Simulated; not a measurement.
# W2Dy2O8, r2SCAN: a self-consistent calculation at fixed positions

Program: an electronic-structure code (development build), plane waves with its own PAW datasets. The cell is a known structure type with other elements put in, at an estimated volume. It was generated, and needn't be a real material.

## Input

Lengths are in Å, energies in eV and positions fractional. Keys for the starting density, mixing and convergence are left out.

```yaml
crystal:
  lattice:
    - [0.0, 5.2539584, 0.0]
    - [5.2539584, 0.0, 0.0]
    - [2.6269787, 2.6269787, -5.79754755]
  atoms:
    - { symbol: W, position: [0.375, 0.125, 0.75] }
    - { symbol: W, position: [0.625, 0.875, 0.25] }
    - { symbol: Dy, position: [0.875, 0.625, 0.75] }
    - { symbol: Dy, position: [0.125, 0.375, 0.25] }
    - { symbol: O, position: [0.2206, 0.346, 0.5866] }
    - { symbol: O, position: [0.846, 0.1928, 0.0866] }
    - { symbol: O, position: [0.6928, 0.0674, 0.5866] }
    - { symbol: O, position: [0.5674, 0.7206, 0.0866] }
    - { symbol: O, position: [0.7794, 0.654, 0.4134] }
    - { symbol: O, position: [0.154, 0.8072, 0.9134] }
    - { symbol: O, position: [0.3072, 0.9326, 0.4134] }
    - { symbol: O, position: [0.4326, 0.2794, 0.9134] }
kpoints:
  mp_grid: { grid: [4, 4, 3], shift: [0.0, 0.0, 0.5] }
magnetization:
  spin_polarized: false
scf:
  occupations: { method: fermi_dirac }
  lower_state_search: standard
hamiltonian:
  pseudopotentials: { kind: paw }
  xc: r2scan
basis:
  ecutwfc: 500
```

## Result

- Free energy: -46582.3015 eV per cell, -3881.8585 eV per atom (its zero depends on the PAW datasets)
- Energy extrapolated to zero smearing: -46581.9197 eV per cell
- Valence electrons: 116
- k-points at the start of the run: 26
- Spin: not polarised

Electrons near each atom are the smooth valence density's integral over a sphere (radii in Å: W 1.40, Dy 1.40, O 0.95). The spheres may overlap, only waves up to 11 Å⁻¹ are summed, and the values aren't ionic charges.

| Atom | Electrons |
|---|---|
| W 1 | 14.83 |
| W 2 | 14.83 |
| Dy 3 | 17.84 |
| Dy 4 | 17.84 |
| O 5 | 5.90 |
| O 6 | 5.90 |
| O 7 | 5.90 |
| O 8 | 5.90 |
| O 9 | 5.90 |
| O 10 | 5.90 |
| O 11 | 5.90 |
| O 12 | 5.90 |

Long-wave Fourier components of the smooth valence density, as its integral over the cell times exp(-iG·r), in electrons:

| h k l | d, Å | Re | Im |
|---|---|---|---|
| 0 1 0 | 4.786 | -2.70 | 0.00 |
| 1 0 0 | 4.786 | 2.71 | 0.00 |
| 0 1 1 | 4.786 | -2.70 | 0.00 |
| 1 0 1 | 4.786 | -2.71 | 0.00 |
| 1 1 0 | 3.128 | -42.3 | 0.00 |
| 1 1 2 | 3.128 | 42.3 | 0.00 |
| 1 -1 1 | 3.128 | 42.3 | 0.00 |
| 1 -1 -1 | 3.128 | -42.3 | 0.00 |
| 0 1 2 | 3.113 | 0.40 | 0.00 |
| 0 1 -1 | 3.113 | 0.40 | 0.00 |
| 1 0 2 | 3.113 | -0.37 | 0.00 |
| 1 0 -1 | 3.113 | 0.37 | 0.00 |
| 0 0 2 | 2.899 | -22.3 | 0.00 |
| 0 2 1 | 2.627 | 16.4 | 0.00 |

This state isn't known to be the ground state.
